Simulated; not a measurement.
# Am, r2SCAN: a self-consistent calculation at fixed positions

Program: an electronic-structure code (development build), plane waves with its own PAW datasets. The cell is a known structure type with other elements put in, at an estimated volume. It was generated, and needn't be a real material.

## Input

Lengths are in Å, energies in eV and positions fractional. Keys for the starting density, mixing and convergence are left out.

```yaml
crystal:
  lattice:
    - [-2.080099, 2.080099, 1.71265]
    - [2.080099, -2.080099, 1.71265]
    - [2.080099, 2.080099, -1.71265]
  atoms:
    - { symbol: Am, position: [0.0, 0.0, 0.0] }
kpoints:
  mp_grid: { grid: [7, 7, 6], shift: [0.0, 0.0, 0.0] }
magnetization:
  spin_polarized: false
scf:
  occupations: { method: tetrahedron }
hamiltonian:
  pseudopotentials: { kind: paw }
  xc: r2scan
basis:
  ecutwfc: 500
```

## Result

- Free energy: -15616.1584 eV per cell, -15616.1584 eV per atom (its zero depends on the PAW datasets)
- Valence electrons: 17
- k-points at the start of the run: 148 (the crystal's symmetry wasn't imposed)
- Spin: not polarised

Electrons near each atom are the smooth valence density's integral over a sphere (radii in Å: Am 1.40). The spheres may overlap, only waves up to 11 Å⁻¹ are summed, and the values aren't ionic charges.

| Atom | Electrons |
|---|---|
| Am 1 | 14.42 |

Long-wave Fourier components of the smooth valence density, as the integral over the cell of the density times exp(-iG·r), in electrons:

| h k l | d, Å | Re | Im |
|---|---|---|---|
| 0 0 1 | 2.942 | 8.34 | 0.00 |
| 1 -1 0 | 2.942 | 8.33 | 0.00 |
| 0 1 0 | 2.644 | 7.30 | 0.00 |
| 0 1 -1 | 2.644 | 7.29 | 0.00 |
| 1 0 0 | 2.644 | 7.30 | 0.00 |
| 1 0 -1 | 2.644 | 7.29 | 0.00 |
| 1 -1 -1 | 2.080 | 5.04 | 0.00 |
| 1 -1 1 | 2.080 | 5.01 | 0.00 |
| 1 1 -1 | 1.713 | 3.26 | 0.00 |
| 0 1 1 | 1.635 | 2.76 | 0.00 |
| 1 -2 0 | 1.635 | 2.79 | 0.00 |
| 2 -1 -1 | 1.635 | 2.75 | 0.00 |
| 1 0 1 | 1.635 | 2.81 | 0.00 |
| 1 0 -2 | 1.635 | 2.81 | 0.00 |

A later search on this cell and these settings reached a state 2.4 meV per atom lower, so the state above isn't the ground state.
